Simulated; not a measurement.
# ZnSc, PBE: a self-consistent calculation at fixed positions

Program: an electronic-structure code (development build), plane waves with its own PAW datasets. The cell is strained, with displaced atoms. It was generated, and needn't be a real material.

## Input

Lengths are in Å, energies in eV and positions fractional. Keys for the starting density, mixing and convergence are left out.

```yaml
crystal:
  lattice:
    - [3.286671, -0.000511, 0.000772]
    - [-0.000511, 3.287027, -0.000319]
    - [0.000772, -0.000319, 3.287838]
  atoms:
    - { symbol: Zn, position: [0.555979, 0.605903, 0.492157] }
    - { symbol: Sc, position: [0.001223, 0.995677, 0.985601] }
kpoints:
  mp_grid: { grid: [6, 6, 6], shift: [0.5, 0.5, 0.5] }
magnetization:
  spin_polarized: false
scf:
  occupations: { method: fermi_dirac }
  lower_state_search: "off"
hamiltonian:
  pseudopotentials: { kind: paw }
  xc: pbe
basis:
  ecutwfc: 420
```

## Result

- Free energy: -5455.2084 eV per cell, -2727.6042 eV per atom (its zero depends on the PAW datasets)
- Energy extrapolated to zero smearing: -5455.1833 eV per cell
- Valence electrons: 23
- k-points at the start of the run: 108
- Spin: not polarised

Electrons near each atom are the smooth valence density's integral over a sphere (radii in Å: Zn 1.40, Sc 1.40). The spheres may overlap, only waves up to 11 Å⁻¹ are summed, and the values aren't ionic charges.

| Atom | Electrons |
|---|---|
| Zn 1 | 11.47 |
| Sc 2 | 9.67 |

Long-wave Fourier components of the smooth valence density, as its integral over the cell times exp(-iG·r), in electrons:

| h k l | d, Å | Re | Im |
|---|---|---|---|
| 0 0 1 | 3.288 | -2.10 | 0.18 |
| 0 1 0 | 3.287 | -0.18 | 5.72 |
| 1 0 0 | 3.287 | -1.54 | 3.04 |
| 1 0 1 | 2.325 | 11.7 | -1.72 |
| 0 1 -1 | 2.325 | 10.3 | -4.98 |
| 1 -1 0 | 2.325 | 11.7 | 2.03 |
| 0 1 1 | 2.324 | 10.7 | -3.55 |
| 1 0 -1 | 2.324 | 11.4 | -3.26 |
| 1 1 0 | 2.324 | 8.61 | -5.97 |
| 1 -1 1 | 1.899 | -1.78 | -1.92 |
| 1 1 1 | 1.898 | 0.44 | 5.35 |
| 1 -1 -1 | 1.898 | -1.98 | -2.05 |
| 1 1 -1 | 1.897 | 0.95 | 4.97 |
| 0 0 2 | 1.644 | 8.18 | 1.05 |

This state isn't known to be the ground state.
